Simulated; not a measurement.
# Cs2Ni2Br6, r2SCAN: a self-consistent calculation at fixed positions

Program: an electronic-structure code (development build), plane waves with its own PAW datasets. The cell is strained, with displaced atoms. It was generated, and needn't be a real material.

## Input

Lengths are in Å, energies in eV and positions fractional. Keys for the starting density, mixing and convergence are left out.

```yaml
crystal:
  lattice:
    - [7.414921, -0.025553, 0.065795]
    - [-3.729589, 6.446433, -0.036432]
    - [0.054914, -0.003407, 6.089285]
  atoms:
    - { symbol: Cs, position: [0.343765, 0.689172, 0.742978] }
    - { symbol: Cs, position: [0.638088, 0.319004, 0.22573] }
    - { symbol: Ni, position: [0.961001, 0.958661, 0.990239] }
    - { symbol: Ni, position: [0.000158, 0.984299, 0.506407] }
    - { symbol: Br, position: [0.149849, 0.293281, 0.285273] }
    - { symbol: Br, position: [0.857271, 0.17325, 0.751625] }
    - { symbol: Br, position: [0.696537, 0.830782, 0.247084] }
    - { symbol: Br, position: [0.821936, 0.712878, 0.737446] }
    - { symbol: Br, position: [0.121247, 0.83545, 0.247803] }
    - { symbol: Br, position: [0.284298, 0.137471, 0.747936] }
kpoints:
  mp_grid: { grid: [3, 3, 3], shift: [0.0, 0.5, 0.5] }
magnetization:
  spin_polarized: false
scf:
  occupations: { method: cold, width: 0.0178 }
  lower_state_search: "off"
hamiltonian:
  pseudopotentials: { kind: paw }
  xc: r2scan
basis:
  ecutwfc: 500
```

## Result

- Free energy: -39828.7248 eV per cell, -3982.8725 eV per atom (its zero depends on the PAW datasets)
- Energy extrapolated to zero smearing: -39828.7241 eV per cell
- Valence electrons: 96
- k-points at the start of the run: 14
- Spin: not polarised

Electrons near each atom are the smooth valence density's integral over a sphere (radii in Å: Cs 1.40, Ni 1.38, Br 1.40). The spheres may overlap, only waves up to 11 Å⁻¹ are summed, and the values aren't ionic charges.

| Atom | Electrons |
|---|---|
| Cs 1 | 6.69 |
| Cs 2 | 6.68 |
| Ni 3 | 17.75 |
| Ni 4 | 17.83 |
| Br 5 | 6.15 |
| Br 6 | 6.14 |
| Br 7 | 6.24 |
| Br 8 | 6.36 |
| Br 9 | 6.23 |
| Br 10 | 6.20 |

Long-wave Fourier components of the smooth valence density, as the integral over the cell of the density times exp(-iG·r), in electrons:

| h k l | d, Å | Re | Im |
|---|---|---|---|
| 1 -1 0 | 6.443 | 38.5 | -2.15 |
| 0 1 0 | 6.434 | 36.8 | 6.55 |
| 1 0 0 | 6.405 | 35.4 | 4.40 |
| 0 0 1 | 6.089 | -0.83 | 1.84 |
| 1 -1 1 | 4.461 | -5.06 | 0.33 |
| 1 0 1 | 4.446 | 0.61 | 6.65 |
| 0 1 -1 | 4.424 | 2.62 | -0.20 |
| 0 1 1 | 4.420 | -3.09 | 4.82 |
| 1 -1 -1 | 4.390 | 2.85 | -0.48 |
| 1 0 -1 | 4.380 | -3.68 | 3.81 |
| 1 -2 0 | 3.724 | 30.2 | -8.95 |
| 2 -1 0 | 3.707 | 30.3 | 3.18 |
| 1 1 0 | 3.701 | 28.3 | 7.44 |
| 2 -2 0 | 3.221 | 17.7 | -4.69 |

This state isn't known to be the ground state. Spin polarisation was switched off, and a magnetic state may lie much lower.
